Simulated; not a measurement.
# Sm4Br4, a composed functional: a self-consistent calculation at fixed positions

Program: an electronic-structure code (development build), plane waves with its own PAW datasets. The cell is a known structure type with other elements put in, then strained and with its atoms displaced. It was generated, and needn't be a real material.

## Input

Lengths are in Å, energies in eV and positions fractional. Keys for the starting density, mixing and convergence are left out.

```yaml
crystal:
  lattice:
    - [8.585827, 0.104346, -0.011273]
    - [0.061852, 4.954997, -0.066197]
    - [-0.008778, -0.086956, 6.635539]
  atoms:
    - { symbol: Sm, position: [0.184741, 0.220011, 0.135955] }
    - { symbol: Sm, position: [0.339754, 0.763319, 0.630895] }
    - { symbol: Sm, position: [0.697007, 0.206194, 0.338125] }
    - { symbol: Sm, position: [0.819156, 0.766354, 0.883525] }
    - { symbol: Br, position: [0.050283, 0.205046, 0.643705] }
    - { symbol: Br, position: [0.448166, 0.772643, 0.098748] }
    - { symbol: Br, position: [0.543939, 0.261564, 0.873246] }
    - { symbol: Br, position: [0.942974, 0.76279, 0.370299] }
kpoints:
  mp_grid: { grid: [2, 4, 3], shift: [0.5, 0.0, 0.0] }
magnetization:
  spin_polarized: false
scf:
  occupations: { method: fermi_dirac }
  lower_state_search: "off"
hamiltonian:
  pseudopotentials: { kind: paw }
  xc:
    exchange: { pbe: { weight: 1.0, kappa: 0.654, mu: 0.1474 } }
    correlation: pbe
basis:
  ecutwfc: 420
```

## Result

- Free energy: -43593.6182 eV per cell, -5449.2023 eV per atom (its zero depends on the PAW datasets)
- Energy extrapolated to zero smearing: -43591.7764 eV per cell
- Valence electrons: 92
- k-points at the start of the run: 12
- Spin: not polarised

Electrons near each atom are the smooth valence density's integral over a sphere (radii in Å: Sm 1.40, Br 1.40). The spheres may overlap, only waves up to 11 Å⁻¹ are summed, and the values aren't ionic charges.

| Atom | Electrons |
|---|---|
| Sm 1 | 13.61 |
| Sm 2 | 13.61 |
| Sm 3 | 13.62 |
| Sm 4 | 13.61 |
| Br 5 | 6.03 |
| Br 6 | 6.07 |
| Br 7 | 6.05 |
| Br 8 | 6.05 |

Long-wave Fourier components of the smooth valence density, as its integral over the cell times exp(-iG·r), in electrons:

| h k l | d, Å | Re | Im |
|---|---|---|---|
| 1 0 0 | 8.584 | -0.77 | 1.27 |
| 0 0 1 | 6.634 | 3.90 | -1.69 |
| 1 0 -1 | 5.254 | -2.14 | 3.35 |
| 1 0 1 | 5.244 | 2.31 | -0.76 |
| 0 1 0 | 4.953 | 10.1 | 0.66 |
| 1 1 0 | 4.336 | 0.23 | -1.32 |
| 2 0 0 | 4.292 | -14.2 | 4.34 |
| 1 -1 0 | 4.245 | 1.93 | 2.65 |
| 0 1 -1 | 4.020 | 19.8 | 1.81 |
| 0 1 1 | 3.919 | -20.9 | -3.28 |
| 1 1 -1 | 3.671 | -22.2 | -0.04 |
| 1 -1 1 | 3.611 | 20.1 | -1.35 |
| 2 0 -1 | 3.607 | 14.8 | -7.20 |
| 2 0 1 | 3.600 | -17.7 | 3.49 |

This state isn't known to be the ground state.
